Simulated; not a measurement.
# Sc4Pt6Si4, r2SCAN: a self-consistent calculation at fixed positions

Program: an electronic-structure code (development build), plane waves with its own PAW datasets. The cell is strained, with displaced atoms. It was generated, and needn't be a real material.

## Input

Lengths are in Å, energies in eV and positions fractional. Keys for the starting density, mixing and convergence are left out.

```yaml
crystal:
  lattice:
    - [6.264708, 0.085251, 0.008297]
    - [0.116558, 8.669906, -0.061707]
    - [0.00527, -0.028666, 4.026942]
  atoms:
    - { symbol: Sc, position: [0.396259, 0.189483, 0.03464] }
    - { symbol: Sc, position: [0.614875, 0.845235, 0.987704] }
    - { symbol: Sc, position: [0.912131, 0.341701, 0.002155] }
    - { symbol: Sc, position: [0.114447, 0.661649, 0.013603] }
    - { symbol: Pt, position: [0.177987, 0.4059, 0.504969] }
    - { symbol: Pt, position: [0.829136, 0.577663, 0.549076] }
    - { symbol: Pt, position: [0.691382, 0.09728, 0.474502] }
    - { symbol: Pt, position: [0.321846, 0.930034, 0.486231] }
    - { symbol: Pt, position: [0.008669, 0.995317, 0.00186] }
    - { symbol: Pt, position: [0.49239, 0.511661, 0.015108] }
    - { symbol: Si, position: [0.086586, 0.15359, 0.488634] }
    - { symbol: Si, position: [0.926632, 0.856258, 0.474274] }
    - { symbol: Si, position: [0.555612, 0.337814, 0.481771] }
    - { symbol: Si, position: [0.457425, 0.654716, 0.481288] }
kpoints:
  mp_grid: { grid: [3, 2, 5], shift: [0.0, 0.5, 0.5] }
magnetization:
  spin_polarized: false
scf:
  occupations: { method: methfessel_paxton, width: 0.046 }
  lower_state_search: "off"
hamiltonian:
  pseudopotentials: { kind: paw }
  xc: r2scan
basis:
  ecutwfc: 500
```

## Result

- Free energy: -86355.2424 eV per cell, -6168.2316 eV per atom (its zero depends on the PAW datasets)
- Energy extrapolated to zero smearing: -86355.2421 eV per cell
- Valence electrons: 168
- k-points at the start of the run: 15
- Spin: not polarised

Electrons near each atom are the smooth valence density's integral over a sphere (radii in Å: Sc 1.40, Pt 1.40, Si 1.40). The spheres may overlap, only waves up to 11 Å⁻¹ are summed, and the values aren't ionic charges.

| Atom | Electrons |
|---|---|
| Sc 1 | 9.78 |
| Sc 2 | 9.62 |
| Sc 3 | 9.68 |
| Sc 4 | 9.65 |
| Pt 5 | 17.42 |
| Pt 6 | 17.27 |
| Pt 7 | 17.35 |
| Pt 8 | 17.25 |
| Pt 9 | 17.37 |
| Pt 10 | 17.41 |
| Si 11 | 4.15 |
| Si 12 | 3.93 |
| Si 13 | 4.13 |
| Si 14 | 4.02 |

Long-wave Fourier components of the smooth valence density, as its integral over the cell times exp(-iG·r), in electrons:

| h k l | d, Å | Re | Im |
|---|---|---|---|
| 0 1 0 | 8.667 | -0.81 | -3.41 |
| 1 0 0 | 6.263 | 1.93 | -2.18 |
| 1 1 0 | 5.143 | -2.28 | 0.13 |
| 1 -1 0 | 5.012 | 0.67 | 0.61 |
| 0 2 0 | 4.333 | 35.8 | -0.13 |
| 0 0 1 | 4.027 | -3.08 | -3.06 |
| 0 1 -1 | 3.672 | 1.98 | 9.41 |
| 0 1 1 | 3.632 | -5.24 | -1.15 |
| 1 2 0 | 3.610 | 24.0 | 2.11 |
| 1 -2 0 | 3.519 | -19.3 | -3.10 |
| 1 0 1 | 3.392 | -4.07 | 3.16 |
| 1 0 -1 | 3.382 | 3.25 | -5.68 |
| 1 1 -1 | 3.180 | 22.2 | 6.36 |
| 1 1 1 | 3.161 | 30.0 | -2.70 |

This state isn't known to be the ground state.
